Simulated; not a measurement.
# Np2Mn4, a composed functional: a self-consistent calculation at fixed positions

Program: an electronic-structure code (development build), plane waves with its own PAW datasets. The cell matches entry 1523177 of the Crystallography Open Database, at 1.004 times its volume per atom.

## Input

Lengths are in Å, energies in eV and positions fractional. Keys for the starting density, mixing and convergence are left out.

```yaml
crystal:
  lattice:
    - [0.0, 3.61967106, 3.61967106]
    - [3.61967106, 0.0, 3.61967106]
    - [3.61967106, 3.61967106, 0.0]
  atoms:
    - { symbol: Np, position: [0.0, 0.0, 0.0] }
    - { symbol: Np, position: [0.25, 0.25, 0.25] }
    - { symbol: Mn, position: [0.625, 0.625, 0.625] }
    - { symbol: Mn, position: [0.125, 0.625, 0.625] }
    - { symbol: Mn, position: [0.625, 0.625, 0.125] }
    - { symbol: Mn, position: [0.625, 0.125, 0.625] }
kpoints:
  mp_grid: { grid: [4, 4, 4], shift: [0.0, 0.0, 0.0] }
magnetization:
  spin_polarized: false
scf:
  occupations: { method: fermi_dirac, width: 0.0398 }
  lower_state_search: "off"
hamiltonian:
  pseudopotentials: { kind: paw }
  xc: { exchange: { slater: 0.31, pbe: 0.69 }, correlation: pbesol }
basis:
  ecutwfc: 420
```

## Result

- Free energy: -44365.9554 eV per cell, -7394.3259 eV per atom (its zero depends on the PAW datasets)
- Energy extrapolated to zero smearing: -44365.8917 eV per cell
- Valence electrons: 90
- k-points at the start of the run: 8
- Spin: not polarised

Electrons near each atom are the smooth valence density's integral over a sphere (radii in Å: Np 1.40, Mn 1.40). The spheres may overlap, only waves up to 11 Å⁻¹ are summed, and the values aren't ionic charges.

| Atom | Electrons |
|---|---|
| Np 1 | 12.28 |
| Np 2 | 12.28 |
| Mn 3 | 14.81 |
| Mn 4 | 14.81 |
| Mn 5 | 14.81 |
| Mn 6 | 14.81 |

Long-wave Fourier components of the smooth valence density, as the integral over the cell of the density times exp(-iG·r), in electrons:

| h k l | d, Å | Re | Im |
|---|---|---|---|
| 0 0 1 | 4.180 | -7.88 | 7.88 |
| 0 1 0 | 4.180 | -7.88 | 7.88 |
| 1 0 0 | 4.180 | -7.88 | 7.88 |
| 1 1 1 | 4.180 | -7.88 | -7.88 |
| 0 1 -1 | 2.559 | 9.79 | 0.00 |
| 1 0 -1 | 2.559 | 9.79 | 0.00 |
| 1 1 2 | 2.559 | 9.79 | 0.00 |
| 1 2 1 | 2.559 | 9.79 | 0.00 |
| 1 -1 0 | 2.559 | 9.79 | 0.00 |
| 2 1 1 | 2.559 | 9.79 | 0.00 |
| 1 2 2 | 2.183 | 14.9 | -14.9 |
| 2 1 2 | 2.183 | 14.9 | -14.9 |
| 0 1 2 | 2.183 | 14.9 | 14.9 |
| 0 2 1 | 2.183 | 14.9 | 14.9 |

This state isn't known to be the ground state. Spin polarisation was switched off, and a magnetic state may lie much lower.
